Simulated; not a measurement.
# BiCl4Cu2S2, a composed functional: a self-consistent calculation at fixed positions

Program: an electronic-structure code (development build), plane waves with its own PAW datasets. The cell is a crystal's, with a point defect. It was generated, and needn't be a real material.

## Input

Lengths are in Å, energies in eV and positions fractional. Keys for the starting density, mixing and convergence are left out.

```yaml
crystal:
  lattice:
    - [3.983843, -0.003599, -0.000955]
    - [1.997718, -6.35813, 0.023908]
    - [0.002069, 0.032793, -8.553417]
  atoms:
    - { symbol: Bi, position: [0.687325, 0.596504, 0.249254] }
    - { symbol: Cl, position: [0.349832, 0.296839, 0.438966] }
    - { symbol: Cl, position: [0.638505, 0.705825, 0.938718] }
    - { symbol: Cl, position: [0.650142, 0.69447, 0.564614] }
    - { symbol: Cl, position: [0.351173, 0.295494, 0.063403] }
    - { symbol: Cu, position: [0.012041, 0.994252, 0.492197] }
    - { symbol: Cu, position: [0.017886, 0.012122, 0.994478] }
    - { symbol: S, position: [0.937008, 0.122038, 0.746612] }
    - { symbol: S, position: [0.038387, 0.890746, 0.261822] }
kpoints:
  mp_grid: { grid: [5, 3, 2], shift: [0.5, 0.5, 0.5] }
magnetization:
  spin_polarized: false
scf:
  occupations: { method: fermi_dirac, width: 0.0718 }
  lower_state_search: "off"
hamiltonian:
  pseudopotentials: { kind: paw }
  xc:
    exchange: { pbe: { weight: 1.0, kappa: 1.212, mu: 0.1276 } }
    correlation: pbesol
basis:
  ecutwfc: 420
```

## Result

- Free energy: -31463.4657 eV per cell, -3495.9406 eV per atom (its zero depends on the PAW datasets)
- Energy extrapolated to zero smearing: -31463.3699 eV per cell
- Valence electrons: 93
- k-points at the start of the run: 15
- Spin: not polarised

Electrons near each atom are the smooth valence density's integral over a sphere (radii in Å: Bi 1.40, Cl 1.28, Cu 1.40, S 1.32). The spheres may overlap, only waves up to 11 Å⁻¹ are summed, and the values aren't ionic charges.

| Atom | Electrons |
|---|---|
| Bi 1 | 12.55 |
| Cl 2 | 6.08 |
| Cl 3 | 6.09 |
| Cl 4 | 6.07 |
| Cl 5 | 6.09 |
| Cu 6 | 18.46 |
| Cu 7 | 18.21 |
| S 8 | 5.03 |
| S 9 | 5.43 |

Long-wave Fourier components of the smooth valence density, as its integral over the cell times exp(-iG·r), in electrons:

| h k l | d, Å | Re | Im |
|---|---|---|---|
| 0 0 1 | 8.553 | -0.43 | -13.6 |
| 0 1 0 | 6.356 | 25.2 | 5.98 |
| 0 1 -1 | 5.121 | -4.46 | -10.6 |
| 0 1 1 | 5.083 | 4.41 | 6.85 |
| 0 0 2 | 4.277 | 28.4 | 2.84 |
| 1 1 0 | 3.804 | 25.1 | -12.9 |
| 1 0 0 | 3.800 | 23.4 | 6.08 |
| 0 1 -2 | 3.561 | 30.1 | -8.88 |
| 0 1 2 | 3.536 | 29.3 | -2.46 |
| 1 1 -1 | 3.478 | 0.45 | -4.33 |
| 1 0 1 | 3.476 | 0.59 | 2.36 |
| 1 1 1 | 3.473 | -1.54 | -0.56 |
| 1 0 -1 | 3.469 | -1.84 | -3.55 |
| 0 2 0 | 3.178 | 20.6 | -9.07 |

This state isn't known to be the ground state.
